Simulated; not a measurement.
# Ti2C2F6, a composed functional: a self-consistent calculation at fixed positions

Program: an electronic-structure code (development build), plane waves with its own PAW datasets. The cell is a known structure type with other elements put in, at an estimated volume. It was generated, and needn't be a real material.

## Input

Lengths are in Å, energies in eV and positions fractional. Keys for the starting density, mixing and convergence are left out.

```yaml
crystal:
  lattice:
    - [4.86735437, 0.0, 0.0]
    - [-2.43367669, 4.21526034, 0.0]
    - [-2.43367669, 1.40508678, 4.8067353]
  atoms:
    - { symbol: Ti, position: [0.0, 0.0, 0.0] }
    - { symbol: Ti, position: [0.5, 0.5, 0.5] }
    - { symbol: C, position: [0.25, 0.75, 0.75] }
    - { symbol: C, position: [0.75, 0.25, 0.25] }
    - { symbol: F, position: [0.53, 0.75, 0.75] }
    - { symbol: F, position: [0.25, 0.03, 0.75] }
    - { symbol: F, position: [0.97, 0.47, 0.75] }
    - { symbol: F, position: [0.47, 0.25, 0.25] }
    - { symbol: F, position: [0.75, 0.97, 0.25] }
    - { symbol: F, position: [0.03, 0.53, 0.25] }
kpoints:
  mp_grid: { grid: [5, 5, 4], shift: [0.5, 0.5, 0.5] }
magnetization:
  spin_polarized: false
scf:
  occupations: { method: fermi_dirac, width: 0.0507 }
  lower_state_search: "off"
hamiltonian:
  pseudopotentials: { kind: paw }
  xc: { exchange: { slater: 0.47, rpw86: 0.53 }, correlation: pbe }
basis:
  ecutwfc: 420
```

## Result

- Free energy: -10230.9736 eV per cell, -1023.0974 eV per atom (its zero depends on the PAW datasets)
- Energy extrapolated to zero smearing: -10230.9173 eV per cell
- Valence electrons: 74
- k-points at the start of the run: 30
- Spin: not polarised

Electrons near each atom are the smooth valence density's integral over a sphere (radii in Å: Ti 1.40, C 1.06, F 0.96). The spheres may overlap, only waves up to 11 Å⁻¹ are summed, and the values aren't ionic charges.

| Atom | Electrons |
|---|---|
| Ti 1 | 11.12 |
| Ti 2 | 11.12 |
| C 3 | 5.34 |
| C 4 | 5.34 |
| F 5 | 6.89 |
| F 6 | 6.89 |
| F 7 | 6.89 |
| F 8 | 6.89 |
| F 9 | 6.89 |
| F 10 | 6.89 |

Long-wave Fourier components of the smooth valence density, as its integral over the cell times exp(-iG·r), in electrons:

| h k l | d, Å | Re | Im |
|---|---|---|---|
| 1 -1 0 | 3.639 | 4.30 | 0.00 |
| 0 1 1 | 3.639 | 4.30 | 0.00 |
| 1 0 -1 | 3.639 | 4.30 | 0.00 |
| 1 0 1 | 2.740 | 23.5 | 0.00 |
| 0 1 -1 | 2.740 | 23.5 | 0.00 |
| 1 -1 -2 | 2.740 | 23.5 | 0.00 |
| 1 1 0 | 2.434 | 3.77 | 0.00 |
| 1 -2 -1 | 2.434 | 3.77 | 0.00 |
| 2 -1 -1 | 2.434 | 3.77 | 0.00 |
| 0 0 2 | 2.403 | -18.0 | 0.00 |
| 1 -2 -2 | 2.171 | -19.9 | 0.00 |
| 2 -1 0 | 2.171 | -19.9 | 0.00 |
| 2 -1 -2 | 2.171 | 19.9 | 0.00 |
| 1 1 1 | 2.171 | 19.9 | 0.00 |

This state isn't known to be the ground state.
